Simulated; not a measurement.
# H11B4, PBE: a self-consistent calculation at fixed positions

Program: an electronic-structure code (development build), plane waves with its own PAW datasets. The cell is a crystal's, with a point defect. It was generated, and needn't be a real material.

## Input

Lengths are in Å, energies in eV and positions fractional. Keys for the starting density, mixing and convergence are left out.

```yaml
crystal:
  lattice:
    - [4.298966, -0.005976, -0.066234]
    - [-0.00882, 6.474728, 0.009802]
    - [-1.577839, 0.010437, 5.526678]
  atoms:
    - { symbol: H, position: [0.208736, 0.507397, 0.806563] }
    - { symbol: H, position: [0.296189, 0.000223, 0.694053] }
    - { symbol: H, position: [0.714842, 0.993585, 0.302696] }
    - { symbol: H, position: [0.13361, 0.366374, 0.475227] }
    - { symbol: H, position: [0.375361, 0.871713, 0.022523] }
    - { symbol: H, position: [0.908309, 0.62013, 0.531491] }
    - { symbol: H, position: [0.615673, 0.129916, 0.973561] }
    - { symbol: H, position: [0.795628, 0.357291, 0.668755] }
    - { symbol: H, position: [0.702318, 0.855637, 0.829822] }
    - { symbol: H, position: [0.195814, 0.646536, 0.337521] }
    - { symbol: H, position: [0.293987, 0.145651, 0.168691] }
    - { symbol: B, position: [0.008301, 0.460001, 0.650565] }
    - { symbol: B, position: [0.50822, 0.960713, 0.86216] }
    - { symbol: B, position: [0.99532, 0.534658, 0.355705] }
    - { symbol: B, position: [0.497003, 0.052049, 0.139216] }
kpoints:
  mp_grid: { grid: [5, 3, 3], shift: [0.5, 0.0, 0.0] }
magnetization:
  spin_polarized: false
scf:
  occupations: { method: fermi_dirac }
  lower_state_search: "off"
hamiltonian:
  pseudopotentials: { kind: paw }
  xc: pbe
basis:
  ecutwfc: 420
```

## Result

- Free energy: -795.4795 eV per cell, -53.0320 eV per atom (its zero depends on the PAW datasets)
- Energy extrapolated to zero smearing: -795.4218 eV per cell
- Valence electrons: 23
- k-points at the start of the run: 23
- Spin: not polarised

Electrons near each atom are the smooth valence density's integral over a sphere (radii in Å: H 0.66, B 1.15). The spheres may overlap, only waves up to 11 Å⁻¹ are summed, and the values aren't ionic charges.

| Atom | Electrons |
|---|---|
| H 1 | 0.86 |
| H 2 | 0.83 |
| H 3 | 0.80 |
| H 4 | 0.74 |
| H 5 | 0.74 |
| H 6 | 0.83 |
| H 7 | 0.80 |
| H 8 | 0.82 |
| H 9 | 0.84 |
| H 10 | 0.81 |
| H 11 | 0.85 |
| B 12 | 3.69 |
| B 13 | 3.70 |
| B 14 | 3.17 |
| B 15 | 3.64 |

Long-wave Fourier components of the smooth valence density, as its integral over the cell times exp(-iG·r), in electrons:

| h k l | d, Å | Re | Im |
|---|---|---|---|
| 0 1 0 | 6.475 | 0.88 | -0.25 |
| 0 0 1 | 5.502 | -0.08 | 0.96 |
| 0 1 1 | 4.199 | 6.84 | -0.88 |
| 0 1 -1 | 4.186 | 7.20 | 0.79 |
| 1 0 0 | 4.116 | -0.19 | -0.92 |
| 1 0 -1 | 3.877 | -6.30 | -0.27 |
| 1 -1 0 | 3.476 | -9.05 | 0.72 |
| 1 1 0 | 3.470 | -9.11 | 1.03 |
| 1 -1 -1 | 3.332 | 1.16 | 0.55 |
| 1 1 -1 | 3.321 | -2.25 | 0.49 |
| 0 2 0 | 3.237 | 6.99 | -0.08 |
| 1 0 1 | 2.916 | -5.83 | 0.14 |
| 0 2 1 | 2.794 | -4.01 | 0.71 |
| 0 2 -1 | 2.787 | 3.58 | -0.96 |

This state isn't known to be the ground state.
